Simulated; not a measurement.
# Nb3Mn3Ge3, revPBE with spin-orbit coupling: a self-consistent calculation at fixed positions

Program: an electronic-structure code (development build), plane waves with its own PAW datasets. The cell is strained, with displaced atoms. It was generated, and needn't be a real material.

## Input

Lengths are in Å, energies in eV and positions fractional. Keys for the starting density, mixing and convergence are left out.

```yaml
crystal:
  lattice:
    - [6.774244, 0.009203, 0.011059]
    - [-3.379153, 5.789717, -0.018506]
    - [0.00614, -0.008319, 3.732199]
  atoms:
    - { symbol: Nb, position: [0.581031, 0.994932, 0.501442] }
    - { symbol: Nb, position: [0.422251, 0.424312, 0.490257] }
    - { symbol: Nb, position: [0.002647, 0.584826, 0.501208] }
    - { symbol: Mn, position: [0.243323, 0.999747, 0.993949] }
    - { symbol: Mn, position: [0.749263, 0.748129, 0.01472] }
    - { symbol: Mn, position: [0.995881, 0.248382, 0.000333] }
    - { symbol: Ge, position: [0.326283, 0.658622, 0.999853] }
    - { symbol: Ge, position: [0.658848, 0.329266, 0.000621] }
    - { symbol: Ge, position: [0.997302, 0.001171, 0.506503] }
kpoints:
  mp_grid: { grid: [3, 3, 5], shift: [0.5, 0.5, 0.5] }
magnetization:
  noncollinear: true
  spin_orbit: true
scf:
  occupations: { method: fermi_dirac }
hamiltonian:
  pseudopotentials: { kind: paw_fr }
  xc: revpbe
basis:
  ecutwfc: 420
```

## Result

- Free energy: -38280.7955 eV per cell, -4253.4217 eV per atom (its zero depends on the PAW datasets)
- Energy extrapolated to zero smearing: -38280.6342 eV per cell
- Valence electrons: 126
- k-points at the start of the run: 23
- Spin: spinor wavefunctions, with every site's spin moment under 0.01 μB

Electrons near each atom are the smooth valence density's integral over a sphere (radii in Å: Nb 1.40, Mn 1.40, Ge 1.40). The spheres may overlap, only waves up to 11 Å⁻¹ are summed, and the values aren't ionic charges.

| Atom | Electrons |
|---|---|
| Nb 1 | 11.13 |
| Nb 2 | 11.17 |
| Nb 3 | 11.13 |
| Mn 4 | 14.56 |
| Mn 5 | 14.60 |
| Mn 6 | 14.59 |
| Ge 7 | 13.39 |
| Ge 8 | 13.36 |
| Ge 9 | 13.41 |

Long-wave Fourier components of the smooth valence density, as its integral over the cell times exp(-iG·r), in electrons:

| h k l | d, Å | Re | Im |
|---|---|---|---|
| 1 0 0 | 5.855 | 5.84 | 0.00 |
| 1 -1 0 | 5.841 | 6.35 | 0.48 |
| 0 1 0 | 5.794 | 5.16 | 0.33 |
| 0 0 1 | 3.732 | 21.0 | -0.63 |
| 2 -1 0 | 3.387 | 9.73 | 9.09 |
| 1 1 0 | 3.360 | 11.7 | -6.95 |
| 1 -2 0 | 3.352 | 10.5 | -8.58 |
| 1 -1 1 | 3.152 | -3.12 | -1.75 |
| 1 0 1 | 3.148 | -2.20 | 0.42 |
| 1 0 -1 | 3.146 | -4.63 | -1.22 |
| 0 1 -1 | 3.144 | -4.78 | -2.20 |
| 1 -1 -1 | 3.138 | -3.87 | 0.47 |
| 0 1 1 | 3.131 | -3.36 | 0.32 |
| 2 0 0 | 2.928 | 3.49 | -1.36 |

A later search on this cell and these settings reached a state 132 meV per atom lower, so the state above isn't the ground state.
